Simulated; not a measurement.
# Co2Al2O8Br, PBE: a self-consistent calculation at fixed positions

Program: an electronic-structure code (development build), plane waves with its own PAW datasets. The cell is a crystal's, with a point defect. It was generated, and needn't be a real material.

## Input

Lengths are in Å, energies in eV and positions fractional. Keys for the starting density, mixing and convergence are left out.

```yaml
crystal:
  lattice:
    - [3.059652, 4.551052, 0.044846]
    - [3.029851, -4.531218, 0.049928]
    - [-0.10627, 0.003792, -6.744423]
  atoms:
    - { symbol: Co, position: [0.005318, 0.004141, 0.998638] }
    - { symbol: Co, position: [0.010863, 0.013932, 0.514796] }
    - { symbol: Al, position: [0.403046, 0.68129, 0.758303] }
    - { symbol: Al, position: [0.646741, 0.364659, 0.259299] }
    - { symbol: O, position: [0.24855, 0.771126, 0.957506] }
    - { symbol: O, position: [0.770362, 0.238562, 0.479379] }
    - { symbol: O, position: [0.760124, 0.226635, 0.017366] }
    - { symbol: O, position: [0.238735, 0.777953, 0.535693] }
    - { symbol: O, position: [0.224444, 0.257139, 0.756291] }
    - { symbol: O, position: [0.725687, 0.692644, 0.256123] }
    - { symbol: O, position: [0.269825, 0.217278, 0.251968] }
    - { symbol: O, position: [0.699718, 0.751494, 0.751686] }
    - { symbol: Br, position: [0.098209, 0.571941, 0.1882] }
kpoints:
  mp_grid: { grid: [4, 4, 3], shift: [0.0, 0.0, 0.5] }
magnetization:
  spin_polarized: true
scf:
  occupations: { method: fermi_dirac }
hamiltonian:
  pseudopotentials: { kind: paw }
  xc: pbe
basis:
  ecutwfc: 420
```

## Result

- Free energy: -18637.7789 eV per cell, -1433.6753 eV per atom (its zero depends on the PAW datasets)
- Energy extrapolated to zero smearing: -18637.6033 eV per cell
- Valence electrons: 95
- k-points at the start of the run: 26
- Spin: collinear
- Total spin moment of the cell: about 9.2 μB

Electrons near each atom are the smooth valence density's integral over a sphere (radii in Å: Co 1.39, Al 1.40, O 0.95, Br 1.40). The spheres may overlap, only waves up to 11 Å⁻¹ are summed, and the values aren't ionic charges. The spin moments are the program's own, from other spheres that don't overlap.

| Atom | Electrons | Spin moment, μB |
|---|---|---|
| Co 1 | 15.87 | 2.72 |
| Co 2 | 15.86 | 2.79 |
| Al 3 | 4.33 | 0.00 |
| Al 4 | 3.77 | 0.00 |
| O 5 | 5.66 | 0.05 |
| O 6 | 5.48 | 0.43 |
| O 7 | 5.45 | 0.45 |
| O 8 | 5.48 | 0.36 |
| O 9 | 5.45 | 0.64 |
| O 10 | 5.60 | 0.28 |
| O 11 | 5.53 | 0.32 |
| O 12 | 5.72 | 0.20 |
| Br 13 | 6.03 | 0.14 |

Long-wave Fourier components of the smooth valence density, as its integral over the cell times exp(-iG·r), in electrons:

| h k l | d, Å | Re | Im |
|---|---|---|---|
| 0 0 1 | 6.742 | 2.03 | -2.12 |
| 1 0 0 | 5.072 | 30.5 | -3.92 |
| 0 1 0 | 5.041 | 25.4 | 0.37 |
| 1 -1 0 | 4.541 | 23.6 | 0.94 |
| 1 0 -1 | 4.103 | -2.38 | 0.63 |
| 0 1 -1 | 4.090 | 2.96 | -4.53 |
| 1 0 1 | 4.005 | 3.79 | -1.80 |
| 0 1 1 | 3.987 | -4.85 | 6.96 |
| 1 -1 1 | 3.769 | -6.93 | 4.24 |
| 1 -1 -1 | 3.764 | 4.50 | -2.94 |
| 0 0 2 | 3.371 | 20.5 | -2.76 |
| 1 1 0 | 3.044 | 24.7 | -6.21 |
| 1 0 -2 | 2.841 | 26.7 | 3.81 |
| 0 1 -2 | 2.837 | 28.2 | -2.11 |

This state isn't known to be the ground state.
